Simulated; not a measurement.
# NdSn3Ge, r2SCAN: a self-consistent calculation at fixed positions

Program: an electronic-structure code (development build), plane waves with its own PAW datasets. The cell is a crystal's, with a point defect. It was generated, and needn't be a real material.

## Input

Lengths are in Å, energies in eV and positions fractional. Keys for the starting density, mixing and convergence are left out.

```yaml
crystal:
  lattice:
    - [4.967377, -0.004699, -0.009906]
    - [-0.004699, 4.954616, -0.02661]
    - [-0.009906, -0.02661, 4.955292]
  atoms:
    - { symbol: Nd, position: [0.002932, 0.010002, 0.987405] }
    - { symbol: Sn, position: [0.003909, 0.510071, 0.48498] }
    - { symbol: Sn, position: [0.488463, 0.009451, 0.524332] }
    - { symbol: Sn, position: [0.529814, 0.484275, 0.01555] }
    - { symbol: Ge, position: [0.484484, 0.473917, 0.550084] }
kpoints:
  mp_grid: { grid: [4, 4, 4], shift: [0.5, 0.5, 0.5] }
magnetization:
  spin_polarized: false
scf:
  occupations: { method: fermi_dirac }
  lower_state_search: standard
hamiltonian:
  pseudopotentials: { kind: paw }
  xc: r2scan
basis:
  ecutwfc: 500
```

## Result

- Free energy: -29758.2922 eV per cell, -5951.6584 eV per atom (its zero depends on the PAW datasets)
- Energy extrapolated to zero smearing: -29758.1174 eV per cell
- Valence electrons: 70
- k-points at the start of the run: 32
- Spin: not polarised

Electrons near each atom are the smooth valence density's integral over a sphere (radii in Å: Nd 1.40, Sn 1.40, Ge 1.40). The spheres may overlap, only waves up to 11 Å⁻¹ are summed, and the values aren't ionic charges.

| Atom | Electrons |
|---|---|
| Nd 1 | 11.50 |
| Sn 2 | 12.44 |
| Sn 3 | 12.47 |
| Sn 4 | 12.48 |
| Ge 5 | 13.73 |

Long-wave Fourier components of the smooth valence density, as its integral over the cell times exp(-iG·r), in electrons:

| h k l | d, Å | Re | Im |
|---|---|---|---|
| 1 0 0 | 4.967 | -12.7 | -0.33 |
| 0 0 1 | 4.955 | -12.3 | 4.04 |
| 0 1 0 | 4.954 | -12.7 | -3.64 |
| 0 1 -1 | 3.522 | 7.87 | -0.41 |
| 1 0 -1 | 3.515 | 7.96 | 7.49 |
| 1 -1 0 | 3.511 | 8.69 | -4.53 |
| 1 1 0 | 3.505 | 8.63 | 1.96 |
| 1 0 1 | 3.501 | 9.10 | -0.57 |
| 0 1 1 | 3.485 | 9.04 | 0.76 |
| 1 1 -1 | 2.875 | 21.5 | -6.29 |
| 1 -1 1 | 2.871 | 20.2 | 2.28 |
| 1 -1 -1 | 2.858 | 19.9 | -2.26 |
| 1 1 1 | 2.847 | 19.8 | -1.99 |
| 2 0 0 | 2.484 | 33.2 | -0.33 |

This state isn't known to be the ground state.
